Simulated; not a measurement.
# SrTiO3, r2SCAN50: a self-consistent calculation at fixed positions

Program: an electronic-structure code (development build), plane waves with its own PAW datasets. The cell matches entry 9006864 of the Crystallography Open Database, at 1.039 times its volume per atom.

## Input

Lengths are in Å, energies in eV and positions fractional. Keys for the starting density, mixing and convergence are left out.

```yaml
crystal:
  lattice:
    - [3.955327, 0.0, 0.0]
    - [0.0, 3.955327, 0.0]
    - [0.0, 0.0, 3.955327]
  atoms:
    - { symbol: Sr, position: [0.0, 0.0, 0.0] }
    - { symbol: Ti, position: [0.5, 0.5, 0.5], spin: 1.0 }
    - { symbol: O, position: [0.0, 0.5, 0.5] }
    - { symbol: O, position: [0.5, 0.0, 0.5] }
    - { symbol: O, position: [0.5, 0.5, 0.0] }
kpoints:
  mp_grid: { grid: [3, 3, 3], shift: [0, 0, 0] }
magnetization:
  spin_polarized: true
scf:
  occupations: { method: fermi_dirac }
hamiltonian:
  pseudopotentials: { kind: paw }
  xc: r2scan50
basis:
  ecutwfc: 500
```

## Result

The hybrid ran on the mesh above. Its free energy and density were then corrected to a 5×5×5 mesh, by adding the change that an r2SCAN run showed between the two meshes.

- Free energy: -7769.3775 eV per cell, -1553.8755 eV per atom (its zero depends on the PAW datasets)
- Valence electrons: 40
- k-points at the start of the run: 4
- Spin: collinear, with every site's spin moment under 0.01 μB

Electrons near each atom are the smooth valence density's integral over a sphere (radii in Å: Sr 1.40, Ti 1.40, O 0.95). The spheres may overlap, only waves up to 11 Å⁻¹ are summed, and the values aren't ionic charges.

| Atom | Electrons |
|---|---|
| Sr 1 | 7.99 |
| Ti 2 | 11.64 |
| O 3 | 5.81 |
| O 4 | 5.81 |
| O 5 | 5.81 |

Long-wave Fourier components of the smooth valence density, as its integral over the cell times exp(-iG·r), in electrons:

| h k l | d, Å | Re | Im |
|---|---|---|---|
| 0 0 1 | 3.955 | -7.55 | 0.00 |
| 0 1 0 | 3.955 | -7.55 | 0.00 |
| 1 0 0 | 3.955 | -7.55 | 0.00 |
| 0 1 1 | 2.797 | 6.43 | 0.00 |
| 0 1 -1 | 2.797 | 6.43 | 0.00 |
| 1 0 1 | 2.797 | 6.43 | 0.00 |
| 1 0 -1 | 2.797 | 6.43 | 0.00 |
| 1 1 0 | 2.797 | 6.43 | 0.00 |
| 1 -1 0 | 2.797 | 6.43 | 0.00 |
| 1 1 1 | 2.284 | 8.52 | 0.00 |
| 1 1 -1 | 2.284 | 8.52 | 0.00 |
| 1 -1 1 | 2.284 | 8.52 | 0.00 |
| 1 -1 -1 | 2.284 | 8.52 | 0.00 |
| 0 0 2 | 1.978 | 15.9 | 0.00 |

This state isn't known to be the ground state. A hybrid can settle in a wrong state on a partly filled d or f shell, so these values are doubtful.
